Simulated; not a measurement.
# YSi6, r2SCAN: a self-consistent calculation at fixed positions

Program: an electronic-structure code (development build), plane waves with its own PAW datasets. The cell is a known structure type with other elements put in, then strained and with its atoms displaced. It was generated, and needn't be a real material.

## Input

Lengths are in Å, energies in eV and positions fractional. Keys for the starting density, mixing and convergence are left out.

```yaml
crystal:
  lattice:
    - [5.035521, 0.095539, 0.015489]
    - [0.095539, 5.221309, -0.065474]
    - [0.015489, -0.065474, 5.143677]
  atoms:
    - { symbol: "Y", position: [0.510819, 0.496626, 0.50172] }
    - { symbol: Si, position: [0.997292, 0.002386, 0.283351] }
    - { symbol: Si, position: [0.002376, 0.006214, 0.710454] }
    - { symbol: Si, position: [0.290479, 0.000805, 0.005822] }
    - { symbol: Si, position: [0.703896, 0.998236, 0.000284] }
    - { symbol: Si, position: [0.995595, 0.304698, 0.98829] }
    - { symbol: Si, position: [0.998462, 0.709493, 0.99788] }
kpoints:
  mp_grid: { grid: [4, 4, 4], shift: [0.5, 0.5, 0.0] }
magnetization:
  spin_polarized: false
scf:
  occupations: { method: fermi_dirac }
  lower_state_search: "off"
hamiltonian:
  pseudopotentials: { kind: paw }
  xc: r2scan
basis:
  ecutwfc: 500
```

## Result

- Free energy: -7682.5526 eV per cell, -1097.5075 eV per atom (its zero depends on the PAW datasets)
- Energy extrapolated to zero smearing: -7682.5033 eV per cell
- Valence electrons: 35
- k-points at the start of the run: 32
- Spin: not polarised

Electrons near each atom are the smooth valence density's integral over a sphere (radii in Å: Y 1.40, Si 1.40). The spheres may overlap, only waves up to 11 Å⁻¹ are summed, and the values aren't ionic charges.

| Atom | Electrons |
|---|---|
| Y 1 | 8.57 |
| Si 2 | 4.59 |
| Si 3 | 4.55 |
| Si 4 | 4.68 |
| Si 5 | 4.65 |
| Si 6 | 4.47 |
| Si 7 | 4.61 |

Long-wave Fourier components of the smooth valence density, as its integral over the cell times exp(-iG·r), in electrons:

| h k l | d, Å | Re | Im |
|---|---|---|---|
| 0 1 0 | 5.217 | 1.09 | -0.23 |
| 0 0 1 | 5.142 | 1.45 | 0.19 |
| 1 0 0 | 5.033 | 1.15 | 0.62 |
| 0 1 -1 | 3.710 | 7.89 | 0.45 |
| 1 1 0 | 3.692 | 7.79 | -0.38 |
| 0 1 1 | 3.617 | 7.98 | 0.02 |
| 1 0 1 | 3.609 | 7.89 | -0.29 |
| 1 0 -1 | 3.585 | 7.86 | -0.46 |
| 1 -1 0 | 3.556 | 7.51 | -0.55 |
| 1 1 -1 | 3.018 | -6.83 | 0.24 |
| 1 1 1 | 2.981 | -6.47 | 0.29 |
| 1 -1 1 | 2.956 | -6.54 | 0.41 |
| 1 -1 -1 | 2.895 | -6.07 | 0.35 |
| 0 2 0 | 2.609 | 6.17 | 0.23 |

This state isn't known to be the ground state.
